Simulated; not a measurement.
# C4B2N2, a composed functional: a self-consistent calculation at fixed positions

Program: an electronic-structure code (development build), plane waves with its own PAW datasets. The cell matches entry 1525962 of the Crystallography Open Database, at 0.985 times its volume per atom.

## Input

Lengths are in Å, energies in eV and positions fractional. Keys for the starting density, mixing and convergence are left out.

```yaml
crystal:
  lattice:
    - [3.53571156, 0.0, 0.0]
    - [0.0, 3.58048504, 0.0]
    - [0.0, 0.0, 3.53491559]
  atoms:
    - { symbol: C, position: [0.5, 0.255, 0.25] }
    - { symbol: C, position: [0.5, 0.745, 0.75] }
    - { symbol: B, position: [0.0, 0.748, 0.25] }
    - { symbol: B, position: [0.0, 0.252, 0.75] }
    - { symbol: "N", position: [0.258, 0.0, 0.0] }
    - { symbol: "N", position: [0.742, 0.0, 0.5] }
    - { symbol: C, position: [0.742, 0.5, 0.0] }
    - { symbol: C, position: [0.258, 0.5, 0.5] }
kpoints:
  mp_grid: { grid: [5, 5, 5], shift: [0.0, 0.0, 0.0] }
magnetization:
  spin_polarized: false
scf:
  occupations: { method: fermi_dirac }
  lower_state_search: "off"
hamiltonian:
  pseudopotentials: { kind: paw }
  xc:
    exchange: { pbe: { weight: 1.0, kappa: 1.001, mu: 0.2643 } }
    correlation: pbe
basis:
  ecutwfc: 420
```

## Result

- Free energy: -2105.7240 eV per cell, -263.2155 eV per atom (its zero depends on the PAW datasets)
- Energy extrapolated to zero smearing: -2105.7240 eV per cell
- Valence electrons: 32
- k-points at the start of the run: 27
- Spin: not polarised

Electrons near each atom are the smooth valence density's integral over a sphere (radii in Å: C 1.06, B 1.15, N 1.02). The spheres may overlap, only waves up to 11 Å⁻¹ are summed, and the values aren't ionic charges.

| Atom | Electrons |
|---|---|
| C 1 | 4.71 |
| C 2 | 4.71 |
| B 3 | 4.46 |
| B 4 | 4.46 |
| N 5 | 5.52 |
| N 6 | 5.52 |
| C 7 | 4.87 |
| C 8 | 4.87 |

Long-wave Fourier components of the smooth valence density, as the integral over the cell of the density times exp(-iG·r), in electrons:

| h k l | d, Å | Re | Im |
|---|---|---|---|
| 0 1 0 | 3.580 | 1.48 | 0.00 |
| 1 0 0 | 3.536 | -2.28 | 0.00 |
| 1 1 0 | 2.516 | -0.04 | 0.00 |
| 1 -1 0 | 2.516 | -0.04 | 0.00 |
| 0 1 1 | 2.515 | -1.36 | 0.00 |
| 0 1 -1 | 2.515 | 1.36 | 0.00 |
| 1 0 1 | 2.500 | 0.00 | -1.58 |
| 1 0 -1 | 2.500 | 0.00 | -1.58 |
| 1 1 1 | 2.050 | 3.93 | -7.37 |
| 1 1 -1 | 2.050 | -3.93 | -7.37 |
| 1 -1 1 | 2.050 | -3.93 | -7.37 |
| 1 -1 -1 | 2.050 | 3.93 | -7.37 |
| 0 2 0 | 1.790 | 2.83 | 0.00 |
| 2 0 0 | 1.768 | -2.81 | 0.00 |

This state isn't known to be the ground state.
